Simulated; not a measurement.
# Br3NaGe, CAM-B3LYP: a self-consistent calculation at fixed positions

Program: an electronic-structure code (development build), plane waves with its own PAW datasets. The cell is a known structure type with other elements put in, then strained and with its atoms displaced. It was generated, and needn't be a real material.

## Input

Lengths are in Å, energies in eV and positions fractional. Keys for the starting density, mixing and convergence are left out.

```yaml
crystal:
  lattice:
    - [3.775363, 2.135327, 3.094843]
    - [-3.757254, 2.094969, 3.100978]
    - [-0.025897, -4.19015, 3.070515]
  atoms:
    - { symbol: Br, position: [0.46998, 0.027892, 0.49946] }
    - { symbol: Br, position: [0.494646, 0.479545, 0.977055] }
    - { symbol: Br, position: [0.982791, 0.492658, 0.483344] }
    - { symbol: Na, position: [0.001067, 0.037007, 0.049243] }
    - { symbol: Ge, position: [0.498276, 0.547914, 0.529117] }
kpoints:
  mp_grid: { grid: [2, 2, 2], shift: [0, 0, 0] }
magnetization:
  spin_polarized: false
scf:
  occupations: { method: cold, width: 0.0855 }
hamiltonian:
  pseudopotentials: { kind: paw }
  xc: cam_b3lyp
basis:
  ecutwfc: 420
```

## Result

The hybrid ran on the mesh above. Its free energy and density were then corrected to a 4×4×4 mesh, by adding the change that a BLYP run showed between the two meshes.

- Free energy: -14190.4740 eV per cell, -2838.0948 eV per atom (its zero depends on the PAW datasets)
- Valence electrons: 44
- k-points at the start of the run: 8
- Spin: not polarised

Electrons near each atom are the smooth valence density's integral over a sphere (radii in Å: Br 1.40, Na 1.40, Ge 1.40). The spheres may overlap, only waves up to 11 Å⁻¹ are summed, and the values aren't ionic charges.

| Atom | Electrons |
|---|---|
| Br 1 | 6.18 |
| Br 2 | 6.20 |
| Br 3 | 6.16 |
| Na 4 | 8.03 |
| Ge 5 | 12.75 |

Long-wave Fourier components of the smooth valence density, as its integral over the cell times exp(-iG·r), in electrons:

| h k l | d, Å | Re | Im |
|---|---|---|---|
| 1 0 0 | 5.327 | -9.51 | -0.81 |
| 0 1 0 | 5.301 | -9.29 | -0.12 |
| 0 0 1 | 5.192 | -9.73 | -0.06 |
| 0 1 1 | 3.767 | 11.6 | -8.43 |
| 1 -1 0 | 3.766 | 13.2 | 2.81 |
| 1 0 1 | 3.749 | 13.2 | -4.82 |
| 1 1 0 | 3.749 | 13.0 | -4.79 |
| 1 0 -1 | 3.688 | 13.1 | 5.28 |
| 0 1 -1 | 3.654 | 13.5 | -0.20 |
| 1 1 1 | 3.089 | 5.84 | 2.63 |
| 1 -1 -1 | 3.063 | 5.87 | -0.94 |
| 1 -1 1 | 3.034 | 5.68 | -0.13 |
| 1 1 -1 | 2.992 | 5.67 | 1.72 |
| 2 0 0 | 2.664 | 21.8 | 1.60 |

This state isn't known to be the ground state.
